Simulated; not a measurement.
# PdPtF6, PBEsol with spin-orbit coupling: a self-consistent calculation at fixed positions

Program: an electronic-structure code (development build), plane waves with its own PAW datasets. The cell is strained, with displaced atoms. It was generated, and needn't be a real material.

## Input

Lengths are in Å, energies in eV and positions fractional. Keys for the starting density, mixing and convergence are left out.

```yaml
crystal:
  lattice:
    - [4.951116, -0.020271, -0.153186]
    - [-2.493114, 4.221789, 0.220645]
    - [-0.133394, -2.650212, 4.482379]
  atoms:
    - { symbol: Pd, position: [0.020883, 0.987134, 0.016798], spin: 1, spin_axis: [-0.02561, -0.50878, 0.86052] }
    - { symbol: Pt, position: [0.501089, 0.00416, 0.494517] }
    - { symbol: F, position: [0.256221, 0.129712, 0.703092] }
    - { symbol: F, position: [0.56796, 0.839489, 0.737719] }
    - { symbol: F, position: [0.886261, 0.438679, 0.723371] }
    - { symbol: F, position: [0.732707, 0.850926, 0.247447] }
    - { symbol: F, position: [0.425066, 0.166253, 0.25547] }
    - { symbol: F, position: [0.090128, 0.515047, 0.231459] }
kpoints:
  mp_grid: { grid: [5, 5, 4], shift: [0.0, 0.5, 0.0] }
magnetization:
  noncollinear: true
  spin_orbit: true
scf:
  occupations: { method: fermi_dirac }
hamiltonian:
  pseudopotentials: { kind: paw_fr }
  xc: pbesol
basis:
  ecutwfc: 420
```

## Result

- Free energy: -24120.8942 eV per cell, -3015.1118 eV per atom (its zero depends on the PAW datasets)
- Energy extrapolated to zero smearing: -24120.8615 eV per cell
- Valence electrons: 78
- k-points at the start of the run: 100
- Spin: spinor wavefunctions
- Total spin moment of the cell: about (-0.9, -0.9, 1.2) μB

Electrons near each atom are the smooth valence density's integral over a sphere (radii in Å: Pd 1.40, Pt 1.40, F 0.96). The spheres may overlap, only waves up to 11 Å⁻¹ are summed, and the values aren't ionic charges. The spin moments are the program's own, under a smooth weight round each atom that overlaps its neighbours', so an atom can show some of a neighbour's spin and they needn't add up to the total.

| Atom | Electrons | Spin moment (x, y, z), μB |
|---|---|---|
| Pd 1 | 17.46 | -0.52, -0.56, 0.79 |
| Pt 2 | 18.34 | -0.07, -0.04, 0.09 |
| F 3 | 6.76 | -0.05, -0.05, 0.07 |
| F 4 | 6.77 | -0.04, -0.04, 0.06 |
| F 5 | 6.79 | -0.05, -0.05, 0.08 |
| F 6 | 6.76 | -0.07, -0.07, 0.10 |
| F 7 | 6.88 | -0.09, -0.09, 0.13 |
| F 8 | 6.68 | -0.06, -0.06, 0.08 |

Long-wave Fourier components of the smooth valence density, as the integral over the cell of the density times exp(-iG·r), in electrons:

| h k l | d, Å | Re | Im |
|---|---|---|---|
| 0 0 1 | 4.564 | -2.20 | -2.34 |
| 1 -1 0 | 4.184 | -3.28 | -2.61 |
| 1 0 0 | 4.039 | -1.48 | -1.26 |
| 0 1 -1 | 3.944 | -2.34 | 3.82 |
| 0 1 0 | 3.697 | 27.7 | -0.54 |
| 1 0 -1 | 3.643 | 26.3 | 0.13 |
| 1 -1 1 | 3.488 | 24.0 | -2.80 |
| 1 -1 -1 | 2.794 | 19.3 | 1.17 |
| 1 0 1 | 2.642 | 19.3 | -1.80 |
| 0 1 -2 | 2.570 | 18.4 | 2.04 |
| 2 -1 0 | 2.472 | 2.59 | -3.48 |
| 1 -2 1 | 2.443 | 7.25 | -3.54 |
| 1 1 -1 | 2.433 | 1.87 | -0.26 |
| 0 1 1 | 2.370 | 1.28 | 1.68 |

This state isn't known to be the ground state.
